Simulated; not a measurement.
# B6Th, PBE0: a self-consistent calculation at fixed positions

Program: an electronic-structure code (development build), plane waves with its own PAW datasets. The cell matches entry 1511649 of the Crystallography Open Database, at 0.974 times its volume per atom.

## Input

Lengths are in Å, energies in eV and positions fractional. Keys for the starting density, mixing and convergence are left out.

```yaml
crystal:
  lattice:
    - [4.056936, 0.0, 0.0]
    - [0.0, 4.056936, 0.0]
    - [0.0, 0.0, 4.056936]
  atoms:
    - { symbol: B, position: [0.197, 0.5, 0.5] }
    - { symbol: B, position: [0.5, 0.197, 0.5] }
    - { symbol: B, position: [0.803, 0.5, 0.5] }
    - { symbol: B, position: [0.5, 0.803, 0.5] }
    - { symbol: B, position: [0.5, 0.5, 0.197] }
    - { symbol: B, position: [0.5, 0.5, 0.803] }
    - { symbol: Th, position: [0.0, 0.0, 0.0] }
kpoints:
  mp_grid: { grid: [3, 3, 3], shift: [0, 0, 0] }
magnetization:
  spin_polarized: false
scf:
  occupations: { method: fermi_dirac }
hamiltonian:
  pseudopotentials: { kind: paw }
  xc: pbe0
basis:
  ecutwfc: 420
```

## Result

The hybrid ran on the mesh above. Its free energy and density were then corrected to a 5×5×5 mesh, by adding the change that a PBE run showed between the two meshes.

- Free energy: -14172.1871 eV per cell, -2024.5982 eV per atom (its zero depends on the PAW datasets)
- Valence electrons: 30
- k-points at the start of the run: 4
- Spin: not polarised

Electrons near each atom are the smooth valence density's integral over a sphere (radii in Å: B 1.15, Th 1.40). The spheres may overlap, only waves up to 11 Å⁻¹ are summed, and the values aren't ionic charges.

| Atom | Electrons |
|---|---|
| B 1 | 3.77 |
| B 2 | 3.77 |
| B 3 | 3.77 |
| B 4 | 3.77 |
| B 5 | 3.77 |
| B 6 | 3.77 |
| Th 7 | 8.50 |

Long-wave Fourier components of the smooth valence density, as its integral over the cell times exp(-iG·r), in electrons:

| h k l | d, Å | Re | Im |
|---|---|---|---|
| 0 0 1 | 4.057 | -0.56 | 0.00 |
| 0 1 0 | 4.057 | -0.56 | 0.00 |
| 1 0 0 | 4.057 | -0.56 | 0.00 |
| 0 1 1 | 2.869 | 4.28 | 0.00 |
| 0 1 -1 | 2.869 | 4.28 | 0.00 |
| 1 0 1 | 2.869 | 4.28 | 0.00 |
| 1 0 -1 | 2.869 | 4.28 | 0.00 |
| 1 1 0 | 2.869 | 4.28 | 0.00 |
| 1 -1 0 | 2.869 | 4.28 | 0.00 |
| 1 1 1 | 2.342 | 3.82 | 0.00 |
| 1 1 -1 | 2.342 | 3.82 | 0.00 |
| 1 -1 1 | 2.342 | 3.82 | 0.00 |
| 1 -1 -1 | 2.342 | 3.82 | 0.00 |
| 0 0 2 | 2.029 | 2.57 | 0.00 |

This state isn't known to be the ground state.
